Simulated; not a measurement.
# Sb3Pd3Mn3, r2SCAN with spin-orbit coupling: a self-consistent calculation at fixed positions

Program: an electronic-structure code (development build), plane waves with its own PAW datasets. The cell is a known structure type with other elements put in, at an estimated volume. It was generated, and needn't be a real material.

## Input

Lengths are in Å, energies in eV and positions fractional. Keys for the starting density, mixing and convergence are left out.

```yaml
crystal:
  lattice:
    - [3.513103, 6.084871, 0.0]
    - [-3.513103, 6.084871, 0.0]
    - [0.0, 0.0, 3.785622]
  atoms:
    - { symbol: Sb, position: [0.3333, 0.3334, 0.0] }
    - { symbol: Sb, position: [0.6667, 0.6666, 0.0] }
    - { symbol: Sb, position: [0.0, 0.0, 0.5] }
    - { symbol: Pd, position: [0.2589, 0.7411, 0.0] }
    - { symbol: Pd, position: [0.7411, 0.0, 0.0] }
    - { symbol: Pd, position: [0.0, 0.2589, 0.0] }
    - { symbol: Mn, position: [0.5914, 0.4086, 0.5] }
    - { symbol: Mn, position: [0.4086, 0.0, 0.5] }
    - { symbol: Mn, position: [0.0, 0.5914, 0.5] }
kpoints:
  mp_grid: { grid: [3, 3, 5], shift: [0.0, 0.0, 0.0] }
magnetization:
  noncollinear: true
  spin_orbit: true
scf:
  occupations: { method: fermi_dirac }
hamiltonian:
  pseudopotentials: { kind: paw_fr }
  xc: r2scan
basis:
  ecutwfc: 500
```

## Result

- Free energy: -52104.1749 eV per cell, -5789.3528 eV per atom (its zero depends on the PAW datasets)
- Energy extrapolated to zero smearing: -52103.8882 eV per cell
- Valence electrons: 144
- k-points at the start of the run: 12
- Spin: spinor wavefunctions, with every site's spin moment under 0.01 μB

Electrons near each atom are the smooth valence density's integral over a sphere (radii in Å: Sb 1.40, Pd 1.40, Mn 1.40). The spheres may overlap, only waves up to 11 Å⁻¹ are summed, and the values aren't ionic charges.

| Atom | Electrons |
|---|---|
| Sb 1 | 13.25 |
| Sb 2 | 13.25 |
| Sb 3 | 13.36 |
| Pd 4 | 17.45 |
| Pd 5 | 17.45 |
| Pd 6 | 17.45 |
| Mn 7 | 14.14 |
| Mn 8 | 14.14 |
| Mn 9 | 14.14 |

Long-wave Fourier components of the smooth valence density, as its integral over the cell times exp(-iG·r), in electrons:

| h k l | d, Å | Re | Im |
|---|---|---|---|
| 0 1 0 | 6.085 | 5.05 | 0.00 |
| 1 0 0 | 6.085 | 5.06 | 0.00 |
| 1 1 0 | 6.085 | 5.06 | 0.00 |
| 0 0 1 | 3.786 | 16.0 | 0.00 |
| 1 -1 0 | 3.513 | 1.08 | 4.81 |
| 1 2 0 | 3.513 | 1.08 | 4.81 |
| 2 1 0 | 3.513 | 1.08 | -4.81 |
| 0 1 1 | 3.214 | -0.46 | 0.00 |
| 0 1 -1 | 3.214 | -0.46 | 0.00 |
| 1 0 1 | 3.214 | -0.45 | 0.00 |
| 1 0 -1 | 3.214 | -0.45 | 0.00 |
| 1 1 1 | 3.214 | -0.45 | 0.00 |
| 1 1 -1 | 3.214 | -0.45 | 0.00 |
| 0 2 0 | 3.042 | 7.38 | 0.00 |

A later search on this cell and these settings reached a lower state, so the state above isn't the ground state.
